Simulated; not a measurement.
# B2YIr3, PBEsol: a self-consistent calculation at fixed positions

Program: an electronic-structure code (development build), plane waves with its own PAW datasets. The cell is strained, with displaced atoms. It was generated, and needn't be a real material.

## Input

Lengths are in Å, energies in eV and positions fractional. Keys for the starting density, mixing and convergence are left out.

```yaml
crystal:
  lattice:
    - [2.925727, 4.778869, 0.03577]
    - [2.769036, -4.688302, 0.152143]
    - [-0.085659, 0.038716, -3.163645]
  atoms:
    - { symbol: B, position: [0.335008, 0.660025, 0.008398] }
    - { symbol: B, position: [0.667327, 0.328965, 0.983821] }
    - { symbol: "Y", position: [0.998433, 0.993191, 0.991166] }
    - { symbol: Ir, position: [0.479037, 0.992909, 0.488537] }
    - { symbol: Ir, position: [0.988506, 0.494321, 0.512035] }
    - { symbol: Ir, position: [0.507908, 0.509328, 0.501528] }
kpoints:
  mp_grid: { grid: [4, 4, 6], shift: [0.5, 0.5, 0.5] }
magnetization:
  spin_polarized: false
scf:
  occupations: { method: fermi_dirac }
  lower_state_search: "off"
hamiltonian:
  pseudopotentials: { kind: paw }
  xc: pbesol
basis:
  ecutwfc: 420
```

## Result

- Free energy: -39501.1588 eV per cell, -6583.5265 eV per atom (its zero depends on the PAW datasets)
- Energy extrapolated to zero smearing: -39501.1295 eV per cell
- Valence electrons: 68
- k-points at the start of the run: 48
- Spin: not polarised

Electrons near each atom are the smooth valence density's integral over a sphere (radii in Å: B 1.15, Y 1.40, Ir 1.40). The spheres may overlap, only waves up to 11 Å⁻¹ are summed, and the values aren't ionic charges.

| Atom | Electrons |
|---|---|
| B 1 | 3.02 |
| B 2 | 3.01 |
| Y 3 | 8.87 |
| Ir 4 | 16.20 |
| Ir 5 | 16.13 |
| Ir 6 | 16.24 |

Long-wave Fourier components of the smooth valence density, as its integral over the cell times exp(-iG·r), in electrons:

| h k l | d, Å | Re | Im |
|---|---|---|---|
| 1 0 0 | 4.947 | -7.92 | -0.04 |
| 0 1 0 | 4.803 | -7.93 | 1.19 |
| 1 -1 0 | 4.731 | -7.78 | -1.73 |
| 0 0 1 | 3.158 | -22.8 | 0.53 |
| 1 1 0 | 2.843 | -2.15 | -3.39 |
| 2 -1 0 | 2.798 | -2.47 | 1.10 |
| 0 1 -1 | 2.720 | 12.2 | 0.75 |
| 1 -2 0 | 2.719 | -2.30 | -1.53 |
| 1 0 -1 | 2.711 | 12.6 | -1.34 |
| 1 -1 1 | 2.659 | 12.2 | 1.17 |
| 1 0 1 | 2.616 | 11.5 | 1.53 |
| 1 -1 -1 | 2.596 | 11.6 | 0.61 |
| 0 1 1 | 2.564 | 11.7 | -1.53 |
| 2 0 0 | 2.473 | 26.5 | 2.54 |

This state isn't known to be the ground state.
